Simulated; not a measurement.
# NiO, PBE +U: a self-consistent calculation at fixed positions

Program: an electronic-structure code (development build), plane waves with its own PAW datasets. The cell is a known structure type with other elements put in, at an estimated volume. It was generated, and needn't be a real material.

## Input

Lengths are in Å, energies in eV and positions fractional. Keys for the starting density, mixing and convergence are left out.

```yaml
crystal:
  lattice:
    - [0.0, 2.26219448, 2.26219448]
    - [2.26219448, 0.0, 2.26219448]
    - [2.26219448, 2.26219448, 0.0]
  atoms:
    - { symbol: Ni, position: [0.0, 0.0, 0.0], spin: 2.0 }
    - { symbol: O, position: [0.25, 0.25, 0.25] }
kpoints:
  mp_grid: { grid: [7, 7, 7], shift: [0.0, 0.0, 0.0] }
magnetization:
  spin_polarized: true
scf:
  occupations: { method: fermi_dirac }
hamiltonian:
  pseudopotentials: { kind: paw }
  xc: pbe
  hubbard:
    projectors: all-electron-ortho-atomic
    sites: [{ species: Ni, l: d, u_eff: 2.98 }]
basis:
  ecutwfc: 420
```

## Result

- Free energy: -6404.6540 eV per cell, -3202.3270 eV per atom (its zero depends on the PAW datasets)
- Energy extrapolated to zero smearing: -6404.6438 eV per cell
- Valence electrons: 24
- k-points at the start of the run: 172 (the crystal's symmetry wasn't imposed)
- Spin: collinear
- Total spin moment of the cell: about 2.0 μB

Electrons near each atom are the smooth valence density's integral over a sphere (radii in Å: Ni 1.38, O 0.95). The spheres may overlap, only waves up to 11 Å⁻¹ are summed, and the values aren't ionic charges. The spin moments are the program's own, from other spheres that don't overlap.

| Atom | Electrons | Spin moment, μB |
|---|---|---|
| Ni 1 | 17.82 | 1.61 |
| O 2 | 5.72 | 0.24 |

Eigenvalues of the Hubbard occupation matrices (spin up; spin down):

- Ni 1 3d: 0.99 0.99 0.99 1.00 1.00; 0.20 0.20 0.94 0.98 0.99

Long-wave Fourier components of the smooth valence density, as its integral over the cell times exp(-iG·r), in electrons:

| h k l | d, Å | Re | Im |
|---|---|---|---|
| 0 0 1 | 2.612 | 12.5 | -4.06 |
| 0 1 0 | 2.612 | 12.5 | -4.09 |
| 1 0 0 | 2.612 | 12.5 | -4.06 |
| 1 1 1 | 2.612 | 12.5 | 4.06 |
| 0 1 1 | 2.262 | 7.99 | -0.03 |
| 1 0 1 | 2.262 | 7.99 | 0.03 |
| 1 1 0 | 2.262 | 7.99 | -0.03 |
| 0 1 -1 | 1.600 | 10.5 | 0.00 |
| 1 0 -1 | 1.600 | 10.6 | 0.00 |
| 1 1 2 | 1.600 | 10.6 | 0.00 |
| 1 2 1 | 1.600 | 10.5 | 0.00 |
| 1 -1 0 | 1.600 | 10.5 | 0.00 |
| 2 1 1 | 1.600 | 10.6 | 0.00 |
| 0 1 2 | 1.364 | 6.98 | 1.40 |

This state isn't known to be the ground state.
